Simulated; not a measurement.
# K2Zn2As2, a composed functional: a self-consistent calculation at fixed positions

Program: an electronic-structure code (development build), plane waves with its own PAW datasets. The cell is strained, with displaced atoms. It was generated, and needn't be a real material.

## Input

Lengths are in Å, energies in eV and positions fractional. Keys for the starting density, mixing and convergence are left out.

```yaml
crystal:
  lattice:
    - [4.235055, -0.073762, -0.033875]
    - [-2.181407, 3.734535, 0.040267]
    - [-0.081956, 0.065175, 10.629247]
  atoms:
    - { symbol: K, position: [0.972626, 0.008792, 0.997258] }
    - { symbol: K, position: [0.972639, 0.989593, 0.492394] }
    - { symbol: Zn, position: [0.317051, 0.675663, 0.741794] }
    - { symbol: Zn, position: [0.661815, 0.347136, 0.2474] }
    - { symbol: As, position: [0.290622, 0.667561, 0.25093] }
    - { symbol: As, position: [0.66955, 0.361379, 0.746431] }
kpoints:
  mp_grid: { grid: [3, 3, 1], shift: [0, 0, 0] }
magnetization:
  spin_polarized: false
scf:
  occupations: { method: fermi_dirac }
hamiltonian:
  pseudopotentials: { kind: paw }
  xc:
    exchange: pbe
    correlation: pbe
    exx: { coeff: 0.189, omega: 0.282 }
basis:
  ecutwfc: 420
```

## Result

The hybrid ran on the mesh above. Its free energy and density were then corrected to a 5×5×2 mesh, by adding the change that a PBE run showed between the two meshes.

- Free energy: -19431.7132 eV per cell, -3238.6189 eV per atom (its zero depends on the PAW datasets)
- Valence electrons: 72
- k-points at the start of the run: 5
- Spin: not polarised

Electrons near each atom are the smooth valence density's integral over a sphere (radii in Å: K 1.40, Zn 1.40, As 1.40). The spheres may overlap, only waves up to 11 Å⁻¹ are summed, and the values aren't ionic charges.

| Atom | Electrons |
|---|---|
| K 1 | 7.83 |
| K 2 | 7.83 |
| Zn 3 | 11.31 |
| Zn 4 | 11.33 |
| As 5 | 14.17 |
| As 6 | 14.14 |

Long-wave Fourier components of the smooth valence density, as the integral over the cell of the density times exp(-iG·r), in electrons:

| h k l | d, Å | Re | Im |
|---|---|---|---|
| 0 0 1 | 10.628 | -0.82 | -0.26 |
| 0 0 2 | 5.314 | -33.1 | -0.94 |
| 1 -1 0 | 3.729 | -10.2 | -2.07 |
| 0 1 0 | 3.696 | -10.7 | 1.94 |
| 1 0 0 | 3.620 | -5.38 | 0.37 |
| 0 0 3 | 3.543 | 1.94 | -0.40 |
| 1 -1 -1 | 3.541 | -2.59 | -1.32 |
| 0 1 1 | 3.504 | 3.01 | -1.80 |
| 1 -1 1 | 3.497 | 3.06 | 2.04 |
| 0 1 -1 | 3.478 | -2.32 | -0.39 |
| 1 0 -1 | 3.434 | 4.68 | 2.06 |
| 1 0 1 | 3.419 | -4.15 | -1.27 |
| 1 -1 -2 | 3.081 | 30.1 | 3.97 |
| 0 1 2 | 3.051 | 30.6 | -0.16 |

This state isn't known to be the ground state.
